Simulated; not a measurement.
# Zn2Na2Sb2Cl2Ba2H2, r2SCAN: a self-consistent calculation at fixed positions

Program: an electronic-structure code (development build), plane waves with its own PAW datasets. The cell is a stack of two films. It was generated, and needn't be a real material.

## Input

Lengths are in Å, energies in eV and positions fractional. Keys for the starting density, mixing and convergence are left out.

```yaml
crystal:
  lattice:
    - [7.547731, 0.090692, -0.003043]
    - [-0.054398, -4.456875, -0.025529]
    - [-0.003952, 0.055271, 9.504861]
  atoms:
    - { symbol: Zn, position: [0.218559, 0.147581, 0.387594] }
    - { symbol: Zn, position: [0.195076, 0.65138, 0.106614] }
    - { symbol: Na, position: [0.85551, 0.018654, 0.116248] }
    - { symbol: Na, position: [0.542624, 0.634201, 0.373362] }
    - { symbol: Sb, position: [0.405488, 0.03096, 0.113362] }
    - { symbol: Sb, position: [0.012554, 0.551158, 0.369916] }
    - { symbol: Cl, position: [0.004652, 0.03515, 0.858201] }
    - { symbol: Cl, position: [0.698882, 0.567806, 0.625905] }
    - { symbol: Ba, position: [0.559601, 0.058655, 0.850899] }
    - { symbol: Ba, position: [0.082077, 0.643791, 0.609298] }
    - { symbol: H, position: [0.319903, 0.027718, 0.599569] }
    - { symbol: H, position: [0.314846, 0.438616, 0.842245] }
kpoints:
  mp_grid: { grid: [3, 4, 2], shift: [0.5, 0.5, 0.0] }
magnetization:
  spin_polarized: false
scf:
  occupations: { method: gaussian, width: 0.1503 }
  lower_state_search: "off"
hamiltonian:
  pseudopotentials: { kind: paw }
  xc: r2scan
basis:
  ecutwfc: 500
```

## Result

- Free energy: -36758.0292 eV per cell, -3063.1691 eV per atom (its zero depends on the PAW datasets)
- Energy extrapolated to zero smearing: -36758.0292 eV per cell
- Valence electrons: 108
- k-points at the start of the run: 12
- Spin: not polarised

Electrons near each atom are the smooth valence density's integral over a sphere (radii in Å: Zn 1.40, Na 1.40, Sb 1.40, Cl 1.28, Ba 1.40, H 0.66). The spheres may overlap, only waves up to 11 Å⁻¹ are summed, and the values aren't ionic charges.

| Atom | Electrons |
|---|---|
| Zn 1 | 11.21 |
| Zn 2 | 11.19 |
| Na 3 | 8.22 |
| Na 4 | 8.19 |
| Sb 5 | 13.38 |
| Sb 6 | 13.56 |
| Cl 7 | 6.22 |
| Cl 8 | 6.26 |
| Ba 9 | 7.43 |
| Ba 10 | 7.70 |
| H 11 | 0.59 |
| H 12 | 0.59 |

Long-wave Fourier components of the smooth valence density, as its integral over the cell times exp(-iG·r), in electrons:

| h k l | d, Å | Re | Im |
|---|---|---|---|
| 0 0 1 | 9.504 | -0.60 | -22.1 |
| 1 0 0 | 7.546 | 8.37 | -18.6 |
| 1 0 -1 | 5.913 | 5.06 | 1.30 |
| 1 0 1 | 5.907 | -25.5 | -3.55 |
| 0 0 2 | 4.752 | 3.54 | -0.07 |
| 0 1 0 | 4.456 | 5.19 | 9.32 |
| 0 1 -1 | 4.052 | 22.8 | -4.03 |
| 1 0 -2 | 4.023 | 1.39 | -9.28 |
| 1 0 2 | 4.019 | 0.72 | -0.32 |
| 0 1 1 | 4.016 | 28.7 | -1.90 |
| 1 -1 0 | 3.878 | -10.2 | -6.20 |
| 1 1 0 | 3.797 | -13.1 | 2.11 |
| 2 0 0 | 3.773 | 8.85 | -7.23 |
| 1 -1 1 | 3.603 | -9.67 | 13.3 |

This state isn't known to be the ground state.
